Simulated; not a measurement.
# Ti2O2Hg2, r2SCAN: a self-consistent calculation at fixed positions

Program: an electronic-structure code (development build), plane waves with its own PAW datasets. The cell is a known structure type with other elements put in, then strained and with its atoms displaced. It was generated, and needn't be a real material.

## Input

Lengths are in Å, energies in eV and positions fractional. Keys for the starting density, mixing and convergence are left out.

```yaml
crystal:
  lattice:
    - [3.722905, 0.098682, -0.018332]
    - [0.090864, 3.465585, 0.039941]
    - [-0.041286, 0.097693, 8.474153]
  atoms:
    - { symbol: Ti, position: [0.230865, 0.747143, 0.115467] }
    - { symbol: Ti, position: [0.744482, 0.253118, 0.893657] }
    - { symbol: O, position: [0.2424, 0.248038, 0.954569] }
    - { symbol: O, position: [0.748432, 0.725945, 0.049772] }
    - { symbol: Hg, position: [0.256862, 0.250018, 0.33569] }
    - { symbol: Hg, position: [0.7417, 0.742841, 0.663286] }
kpoints:
  mp_grid: { grid: [5, 5, 2], shift: [0.5, 0.0, 0.0] }
magnetization:
  spin_polarized: false
scf:
  occupations: { method: methfessel_paxton, width: 0.0812 }
  lower_state_search: "off"
hamiltonian:
  pseudopotentials: { kind: paw }
  xc: r2scan
basis:
  ecutwfc: 500
```

## Result

- Free energy: -33804.8083 eV per cell, -5634.1347 eV per atom (its zero depends on the PAW datasets)
- Energy extrapolated to zero smearing: -33804.8080 eV per cell
- Valence electrons: 76
- k-points at the start of the run: 26
- Spin: not polarised

Electrons near each atom are the smooth valence density's integral over a sphere (radii in Å: Ti 1.40, O 0.95, Hg 1.40). The spheres may overlap, only waves up to 11 Å⁻¹ are summed, and the values aren't ionic charges.

| Atom | Electrons |
|---|---|
| Ti 1 | 11.40 |
| Ti 2 | 11.38 |
| O 3 | 5.81 |
| O 4 | 5.81 |
| Hg 5 | 18.68 |
| Hg 6 | 18.64 |

Long-wave Fourier components of the smooth valence density, as its integral over the cell times exp(-iG·r), in electrons:

| h k l | d, Å | Re | Im |
|---|---|---|---|
| 0 0 1 | 8.472 | 8.67 | -0.70 |
| 0 0 2 | 4.236 | -3.08 | -0.51 |
| 1 0 0 | 3.719 | -0.46 | 0.05 |
| 0 1 0 | 3.461 | -1.63 | -0.07 |
| 1 0 -1 | 3.419 | 32.4 | 1.05 |
| 1 0 1 | 3.392 | -29.5 | -0.61 |
| 0 1 1 | 3.231 | -10.7 | -0.72 |
| 0 1 -1 | 3.178 | 9.47 | -0.17 |
| 0 0 3 | 2.824 | 22.4 | 0.59 |
| 1 0 -2 | 2.810 | -11.4 | 1.60 |
| 1 0 2 | 2.780 | 12.7 | -0.02 |
| 0 1 2 | 2.712 | 37.4 | 0.06 |
| 0 1 -2 | 2.650 | -37.1 | -1.59 |
| 1 1 0 | 2.603 | -17.1 | -0.51 |

This state isn't known to be the ground state.
